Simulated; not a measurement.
# N2Cl2Ti2, a composed functional: a self-consistent calculation at fixed positions

Program: an electronic-structure code (development build), plane waves with its own PAW datasets. The cell is a known structure type with other elements put in, then strained and with its atoms displaced. It was generated, and needn't be a real material.

## Input

Lengths are in Å, energies in eV and positions fractional. Keys for the starting density, mixing and convergence are left out.

```yaml
crystal:
  lattice:
    - [3.869315, -0.00359, 0.005891]
    - [-0.003187, 3.438106, 0.000906]
    - [0.012518, 0.002168, 8.230293]
  atoms:
    - { symbol: "N", position: [0.765567, 0.71332, 0.968658], spin: 0.0 }
    - { symbol: "N", position: [0.279444, 0.324917, 0.047745], spin: 0.0 }
    - { symbol: Cl, position: [0.240808, 0.332163, 0.692596], spin: 0.0 }
    - { symbol: Cl, position: [0.703207, 0.767888, 0.329869], spin: 0.0 }
    - { symbol: Ti, position: [0.247659, 0.789578, 0.891689], spin: 1.0 }
    - { symbol: Ti, position: [0.755797, 0.299121, 0.098752], spin: 1.0 }
kpoints:
  mp_grid: { grid: [3, 3, 1], shift: [0, 0, 0] }
magnetization:
  spin_polarized: true
scf:
  occupations: { method: fermi_dirac }
hamiltonian:
  pseudopotentials: { kind: paw }
  xc:
    exchange: pbe
    correlation: pbe
    exx: { coeff: 0.288, omega: 0.334 }
basis:
  ecutwfc: 420
```

## Result

The hybrid ran on the mesh above. Its free energy and density were then corrected to a 5×5×3 mesh, by adding the change that a PBE run showed between the two meshes.

- Free energy: -7934.6614 eV per cell, -1322.4436 eV per atom (its zero depends on the PAW datasets)
- Valence electrons: 48
- k-points at the start of the run: 5
- Spin: collinear, with every site's spin moment under 0.01 μB

Electrons near each atom are the smooth valence density's integral over a sphere (radii in Å: N 1.02, Cl 1.28, Ti 1.40). The spheres may overlap, only waves up to 11 Å⁻¹ are summed, and the values aren't ionic charges.

| Atom | Electrons |
|---|---|
| N 1 | 5.09 |
| N 2 | 5.00 |
| Cl 3 | 6.31 |
| Cl 4 | 6.23 |
| Ti 5 | 11.25 |
| Ti 6 | 11.69 |

Long-wave Fourier components of the smooth valence density, as its integral over the cell times exp(-iG·r), in electrons:

| h k l | d, Å | Re | Im |
|---|---|---|---|
| 0 0 1 | 8.230 | 21.3 | 0.32 |
| 0 0 2 | 4.115 | 5.80 | 0.51 |
| 1 0 0 | 3.869 | -1.01 | -0.13 |
| 1 0 1 | 3.506 | 15.7 | 1.47 |
| 1 0 -1 | 3.498 | -14.6 | -1.57 |
| 0 1 0 | 3.438 | -4.77 | 0.98 |
| 0 1 1 | 3.173 | -6.19 | 0.13 |
| 0 1 -1 | 3.172 | 1.39 | -1.04 |
| 1 0 2 | 2.823 | 5.66 | 1.41 |
| 1 0 -2 | 2.815 | -5.07 | 2.44 |
| 0 0 3 | 2.743 | 5.59 | -2.42 |
| 0 1 2 | 2.639 | -19.8 | 5.21 |
| 0 1 -2 | 2.638 | 17.3 | -4.90 |
| 1 -1 0 | 2.572 | -1.49 | -0.96 |

This state isn't known to be the ground state.
